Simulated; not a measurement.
# Ni2F4, LDA +U: a self-consistent calculation at fixed positions

Program: an electronic-structure code (development build), plane waves with its own PAW datasets. The cell is a known structure type with other elements put in, at an estimated volume. It was generated, and needn't be a real material.

## Input

Lengths are in Å, energies in eV and positions fractional. Keys for the starting density, mixing and convergence are left out.

```yaml
crystal:
  lattice:
    - [4.77266817, 0.0, 0.0]
    - [0.0, 4.77266817, 0.0]
    - [0.0, 0.0, 3.13732142]
  atoms:
    - { symbol: Ni, position: [0.0, 0.0, 0.0], spin: 2.0 }
    - { symbol: Ni, position: [0.5, 0.5, 0.5], spin: -2.0 }
    - { symbol: F, position: [0.304, 0.304, 0.0] }
    - { symbol: F, position: [0.696, 0.696, 0.0] }
    - { symbol: F, position: [0.804, 0.196, 0.5] }
    - { symbol: F, position: [0.196, 0.804, 0.5] }
kpoints:
  mp_grid: { grid: [4, 4, 6], shift: [0.5, 0.5, 0.5] }
magnetization:
  spin_polarized: true
scf:
  occupations: { method: fermi_dirac, width: 0.0663 }
hamiltonian:
  pseudopotentials: { kind: paw }
  xc: lda
  hubbard:
    projectors: all-electron-ortho-atomic
    sites: [{ species: Ni, l: d, u_eff: 4.31 }]
basis:
  ecutwfc: 420
```

## Result

- Free energy: -14718.3022 eV per cell, -2453.0504 eV per atom (its zero depends on the PAW datasets)
- Energy extrapolated to zero smearing: -14718.3022 eV per cell
- Valence electrons: 64
- k-points at the start of the run: 18
- Spin: collinear
- Total spin moment of the cell: about 0.0 μB

Electrons near each atom are the smooth valence density's integral over a sphere (radii in Å: Ni 1.38, F 0.96). The spheres may overlap, only waves up to 11 Å⁻¹ are summed, and the values aren't ionic charges. The spin moments are the program's own, from other spheres that don't overlap.

| Atom | Electrons | Spin moment, μB |
|---|---|---|
| Ni 1 | 17.39 | 1.71 |
| Ni 2 | 17.39 | -1.71 |
| F 3 | 6.69 | -0.04 |
| F 4 | 6.69 | -0.04 |
| F 5 | 6.69 | 0.04 |
| F 6 | 6.69 | 0.04 |

Long-wave Fourier components of the smooth valence density, as its integral over the cell times exp(-iG·r), in electrons:

| h k l | d, Å | Re | Im |
|---|---|---|---|
| 1 1 0 | 3.375 | 30.6 | 0.00 |
| 1 -1 0 | 3.375 | 30.6 | 0.00 |
| 0 1 1 | 2.622 | 18.4 | 0.00 |
| 0 1 -1 | 2.622 | 18.4 | 0.00 |
| 1 0 1 | 2.622 | 18.4 | 0.00 |
| 1 0 -1 | 2.622 | 18.4 | 0.00 |
| 0 2 0 | 2.386 | 9.23 | 0.00 |
| 2 0 0 | 2.386 | 9.23 | 0.00 |
| 1 1 1 | 2.298 | -16.1 | 0.00 |
| 1 1 -1 | 2.298 | -16.1 | 0.00 |
| 1 -1 1 | 2.298 | 16.1 | 0.00 |
| 1 -1 -1 | 2.298 | 16.1 | 0.00 |
| 1 2 0 | 2.134 | 10.0 | 0.00 |
| 1 -2 0 | 2.134 | -10.0 | 0.00 |

This state isn't known to be the ground state.
